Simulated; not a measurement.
# F6CrCs2, r2SCAN: a self-consistent calculation at fixed positions

Program: an electronic-structure code (development build), plane waves with its own PAW datasets. The cell is strained, with displaced atoms. It was generated, and needn't be a real material.

## Input

Lengths are in Å, energies in eV and positions fractional. Keys for the starting density, mixing and convergence are left out.

```yaml
crystal:
  lattice:
    - [0.01204, 4.457862, 4.443964]
    - [4.43961, -0.000837, 4.456841]
    - [4.455158, 4.486287, -0.016385]
  atoms:
    - { symbol: F, position: [0.802738, 0.203027, 0.188935] }
    - { symbol: F, position: [0.196181, 0.812438, 0.18345] }
    - { symbol: F, position: [0.190233, 0.798448, 0.824033] }
    - { symbol: F, position: [0.804121, 0.181389, 0.825375] }
    - { symbol: F, position: [0.188728, 0.187892, 0.810307] }
    - { symbol: F, position: [0.804577, 0.807548, 0.193475] }
    - { symbol: Cr, position: [0.996802, 0.998274, 0.998944] }
    - { symbol: Cs, position: [0.240775, 0.257696, 0.243188] }
    - { symbol: Cs, position: [0.752706, 0.741395, 0.74836] }
kpoints:
  mp_grid: { grid: [4, 4, 4], shift: [0.5, 0.5, 0.5] }
magnetization:
  spin_polarized: false
scf:
  occupations: { method: fermi_dirac, width: 0.1078 }
  lower_state_search: "off"
hamiltonian:
  pseudopotentials: { kind: paw }
  xc: r2scan
basis:
  ecutwfc: 500
```

## Result

- Free energy: -19619.9537 eV per cell, -2179.9949 eV per atom (its zero depends on the PAW datasets)
- Energy extrapolated to zero smearing: -19619.7513 eV per cell
- Valence electrons: 74
- k-points at the start of the run: 32
- Spin: not polarised

Electrons near each atom are the smooth valence density's integral over a sphere (radii in Å: F 0.96, Cr 1.40, Cs 1.40). The spheres may overlap, only waves up to 11 Å⁻¹ are summed, and the values aren't ionic charges.

| Atom | Electrons |
|---|---|
| F 1 | 6.80 |
| F 2 | 6.82 |
| F 3 | 6.85 |
| F 4 | 6.87 |
| F 5 | 6.83 |
| F 6 | 6.82 |
| Cr 7 | 17.98 |
| Cs 8 | 6.68 |
| Cs 9 | 6.68 |

Long-wave Fourier components of the smooth valence density, as its integral over the cell times exp(-iG·r), in electrons:

| h k l | d, Å | Re | Im |
|---|---|---|---|
| 0 0 1 | 5.170 | 27.6 | -0.42 |
| 0 1 0 | 5.146 | 24.9 | 0.28 |
| 1 1 1 | 5.145 | 25.8 | 0.32 |
| 1 0 0 | 5.127 | 25.6 | 0.44 |
| 1 0 1 | 4.472 | 17.1 | -0.07 |
| 1 1 0 | 4.458 | 16.6 | 0.22 |
| 0 1 1 | 4.441 | 16.5 | 0.24 |
| 0 1 -1 | 3.168 | 11.5 | -0.27 |
| 1 1 2 | 3.161 | 11.7 | 1.84 |
| 1 0 -1 | 3.148 | 10.7 | -0.39 |
| 2 1 1 | 3.147 | 10.3 | 0.70 |
| 1 2 1 | 3.145 | 10.1 | 0.84 |
| 1 -1 0 | 3.142 | 9.99 | 0.20 |
| 1 0 2 | 2.704 | 7.11 | 0.51 |

This state isn't known to be the ground state.
